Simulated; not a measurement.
# Ta2Ca, r2SCAN: a self-consistent calculation at fixed positions

Program: an electronic-structure code (development build), plane waves with its own PAW datasets. The cell is a known structure type with other elements put in, then strained and with its atoms displaced. It was generated, and needn't be a real material.

## Input

Lengths are in Å, energies in eV and positions fractional. Keys for the starting density, mixing and convergence are left out.

```yaml
crystal:
  lattice:
    - [-0.031613, 4.131847, 0.082016]
    - [4.29274, -0.031613, 0.038673]
    - [2.08554, 1.954633, -5.004369]
  atoms:
    - { symbol: Ta, position: [0.726064, 0.234, 0.513156] }
    - { symbol: Ta, position: [0.246923, 0.742323, 0.491771] }
    - { symbol: Ca, position: [0.998016, 0.995324, 0.978267] }
kpoints:
  mp_grid: { grid: [5, 5, 4], shift: [0.5, 0.5, 0.5] }
magnetization:
  spin_polarized: false
scf:
  occupations: { method: fermi_dirac }
  lower_state_search: "off"
hamiltonian:
  pseudopotentials: { kind: paw }
  xc: r2scan
basis:
  ecutwfc: 500
```

## Result

- Free energy: -21705.3608 eV per cell, -7235.1203 eV per atom (its zero depends on the PAW datasets)
- Energy extrapolated to zero smearing: -21705.2624 eV per cell
- Valence electrons: 36
- k-points at the start of the run: 50
- Spin: not polarised

Electrons near each atom are the smooth valence density's integral over a sphere (radii in Å: Ta 1.40, Ca 1.40). The spheres may overlap, only waves up to 11 Å⁻¹ are summed, and the values aren't ionic charges.

| Atom | Electrons |
|---|---|
| Ta 1 | 10.96 |
| Ta 2 | 10.95 |
| Ca 3 | 8.50 |

Long-wave Fourier components of the smooth valence density, as its integral over the cell times exp(-iG·r), in electrons:

| h k l | d, Å | Re | Im |
|---|---|---|---|
| 0 0 1 | 5.061 | -12.2 | 1.40 |
| 0 1 0 | 3.978 | 7.25 | 0.22 |
| 0 1 1 | 3.925 | 7.34 | 1.17 |
| 1 0 0 | 3.876 | 5.57 | -0.02 |
| 1 0 1 | 3.772 | 6.47 | 0.98 |
| 1 -1 0 | 2.999 | -7.08 | -0.23 |
| 1 1 1 | 2.953 | -6.85 | -0.80 |
| 0 1 -1 | 2.676 | 3.88 | -0.63 |
| 1 0 -1 | 2.664 | 6.31 | -0.47 |
| 0 1 2 | 2.629 | 3.46 | 1.40 |
| 1 -1 -1 | 2.598 | 15.6 | -0.46 |
| 1 1 0 | 2.597 | 15.5 | 1.91 |
| 1 0 2 | 2.564 | 5.24 | 1.37 |
| 1 -1 1 | 2.563 | 15.4 | 0.52 |

This state isn't known to be the ground state.
